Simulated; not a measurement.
# Th2Cl8, Hartree-Fock: a self-consistent calculation at fixed positions

Program: an electronic-structure code (development build), plane waves with its own PAW datasets. The cell matches entry 4031205 of the Crystallography Open Database, at 0.995 times its volume per atom.

## Input

Lengths are in Å, energies in eV and positions fractional. Keys for the starting density, mixing and convergence are left out.

```yaml
crystal:
  lattice:
    - [-4.238302, 4.238302, 3.735157]
    - [4.238302, -4.238302, 3.735157]
    - [4.238302, 4.238302, -3.735157]
  atoms:
    - { symbol: Th, position: [0.125, 0.875, 0.25] }
    - { symbol: Th, position: [0.875, 0.125, 0.75] }
    - { symbol: Cl, position: [0.356, 0.795, 0.561] }
    - { symbol: Cl, position: [0.795, 0.734, 0.439] }
    - { symbol: Cl, position: [0.734, 0.795, 0.939] }
    - { symbol: Cl, position: [0.795, 0.356, 0.061] }
    - { symbol: Cl, position: [0.644, 0.205, 0.439] }
    - { symbol: Cl, position: [0.205, 0.644, 0.939] }
    - { symbol: Cl, position: [0.266, 0.205, 0.061] }
    - { symbol: Cl, position: [0.205, 0.266, 0.561] }
kpoints:
  mp_grid: { grid: [2, 2, 2], shift: [0, 0, 0] }
magnetization:
  spin_polarized: false
scf:
  occupations: { method: gaussian, width: 0.0953 }
hamiltonian:
  pseudopotentials: { kind: paw }
  xc: hf
basis:
  ecutwfc: 420
```

## Result

The hybrid ran on the mesh above. Its free energy and density were then corrected to a 3×3×3 mesh, by adding the change that a PBE run showed between the two meshes.

- Free energy: -34699.1506 eV per cell, -3469.9151 eV per atom (its zero depends on the PAW datasets)
- Valence electrons: 80
- k-points at the start of the run: 4
- Spin: not polarised

Electrons near each atom are the smooth valence density's integral over a sphere (radii in Å: Th 1.40, Cl 1.28). The spheres may overlap, only waves up to 11 Å⁻¹ are summed, and the values aren't ionic charges.

| Atom | Electrons |
|---|---|
| Th 1 | 8.17 |
| Th 2 | 8.17 |
| Cl 3 | 6.35 |
| Cl 4 | 6.35 |
| Cl 5 | 6.35 |
| Cl 6 | 6.35 |
| Cl 7 | 6.35 |
| Cl 8 | 6.35 |
| Cl 9 | 6.35 |
| Cl 10 | 6.35 |

Long-wave Fourier components of the smooth valence density, as its integral over the cell times exp(-iG·r), in electrons:

| h k l | d, Å | Re | Im |
|---|---|---|---|
| 0 1 0 | 5.604 | 9.30 | 0.00 |
| 0 1 -1 | 5.604 | -9.30 | 0.00 |
| 1 0 0 | 5.604 | 9.30 | 0.00 |
| 1 0 -1 | 5.604 | 9.30 | 0.00 |
| 1 -1 -1 | 4.238 | 17.6 | 0.00 |
| 1 -1 1 | 4.238 | -17.6 | 0.00 |
| 0 1 1 | 3.381 | -2.86 | 0.00 |
| 1 -2 0 | 3.381 | 2.86 | 0.00 |
| 1 -2 1 | 3.381 | 2.86 | 0.00 |
| 2 -1 0 | 3.381 | 2.86 | 0.00 |
| 2 -1 -1 | 3.381 | -2.86 | 0.00 |
| 0 1 -2 | 3.381 | 2.86 | 0.00 |
| 1 0 1 | 3.381 | 2.86 | 0.00 |
| 1 0 -2 | 3.381 | 2.86 | 0.00 |

This state isn't known to be the ground state.
